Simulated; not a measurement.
# Tm2S4Na2, r2SCAN: a self-consistent calculation at fixed positions

Program: an electronic-structure code (development build), plane waves with its own PAW datasets. The cell is a slab in vacuum. It was generated, and needn't be a real material.

## Input

Lengths are in Å, energies in eV and positions fractional. Keys for the starting density, mixing and convergence are left out.

```yaml
crystal:
  lattice:
    - [3.943989, 0.0, 0.0]
    - [-1.943557, -6.734861, 0.0]
    - [0.0, 0.0, 22.53382665]
  atoms:
    - { symbol: Tm, position: [0.940622, 0.023895, 0.37721068], spin: 2.0 }
    - { symbol: Tm, position: [0.468816, 0.101229, 0.52285139], spin: 2.0 }
    - { symbol: S, position: [0.869605, 0.841136, 0.48437323] }
    - { symbol: S, position: [0.42512, 0.930304, 0.62278932] }
    - { symbol: S, position: [0.573572, 0.269134, 0.41189335] }
    - { symbol: S, position: [0.102433, 0.341686, 0.5564965] }
    - { symbol: Na, position: [0.219129, 0.551486, 0.44852641] }
    - { symbol: Na, position: [0.742304, 0.62597, 0.59422189] }
kpoints:
  mp_grid: { grid: [5, 3, 1], shift: [0.5, 0.0, 0.0] }
magnetization:
  spin_polarized: true
scf:
  occupations: { method: fermi_dirac, width: 0.0246 }
hamiltonian:
  pseudopotentials: { kind: paw }
  xc: r2scan
efield:
  axis: 3
  dipole_correction: true
basis:
  ecutwfc: 500
```

## Result

- Free energy: -32456.8213 eV per cell, -4057.1027 eV per atom (its zero depends on the PAW datasets)
- Energy extrapolated to zero smearing: -32456.8185 eV per cell
- Valence electrons: 88
- k-points at the start of the run: 8
- Spin: collinear
- Total spin moment of the cell: about 4.0 μB

Electrons near each atom are the smooth valence density's integral over a sphere (radii in Å: Tm 1.40, S 1.32, Na 1.40). The spheres may overlap, only waves up to 11 Å⁻¹ are summed, and the values aren't ionic charges. The spin moments are the program's own, from other spheres that don't overlap.

| Atom | Electrons | Spin moment, μB |
|---|---|---|
| Tm 1 | 20.77 | 1.43 |
| Tm 2 | 20.79 | 1.87 |
| S 3 | 5.38 | 0.01 |
| S 4 | 5.13 | 0.56 |
| S 5 | 5.40 | -0.02 |
| S 6 | 5.35 | 0.14 |
| Na 7 | 8.25 | 0.00 |
| Na 8 | 8.22 | 0.01 |

Long-wave Fourier components of the smooth valence density, as its integral over the cell times exp(-iG·r), in electrons:

| h k l | d, Å | Re | Im |
|---|---|---|---|
| 0 0 1 | 22.534 | -75.5 | -7.88 |
| 0 0 2 | 11.267 | 44.8 | 9.78 |
| 0 0 3 | 7.511 | -11.7 | -3.81 |
| 0 1 0 | 6.735 | 27.7 | -10.1 |
| 0 1 1 | 6.453 | -26.9 | -0.44 |
| 0 1 -1 | 6.453 | -16.7 | 19.8 |
| 0 1 2 | 5.781 | 14.7 | 4.64 |
| 0 1 -2 | 5.781 | 1.96 | -21.7 |
| 0 0 4 | 5.633 | -9.14 | -6.86 |
| 0 1 3 | 5.014 | 1.24 | 0.77 |
| 0 1 -3 | 5.014 | 5.68 | 13.5 |
| 0 0 5 | 4.507 | 12.2 | 16.3 |
| 0 1 4 | 4.321 | -11.5 | -13.5 |
| 0 1 -4 | 4.321 | 0.06 | 1.51 |

This state isn't known to be the ground state. An open f shell has many self-consistent states, and a run often ends in a higher one.
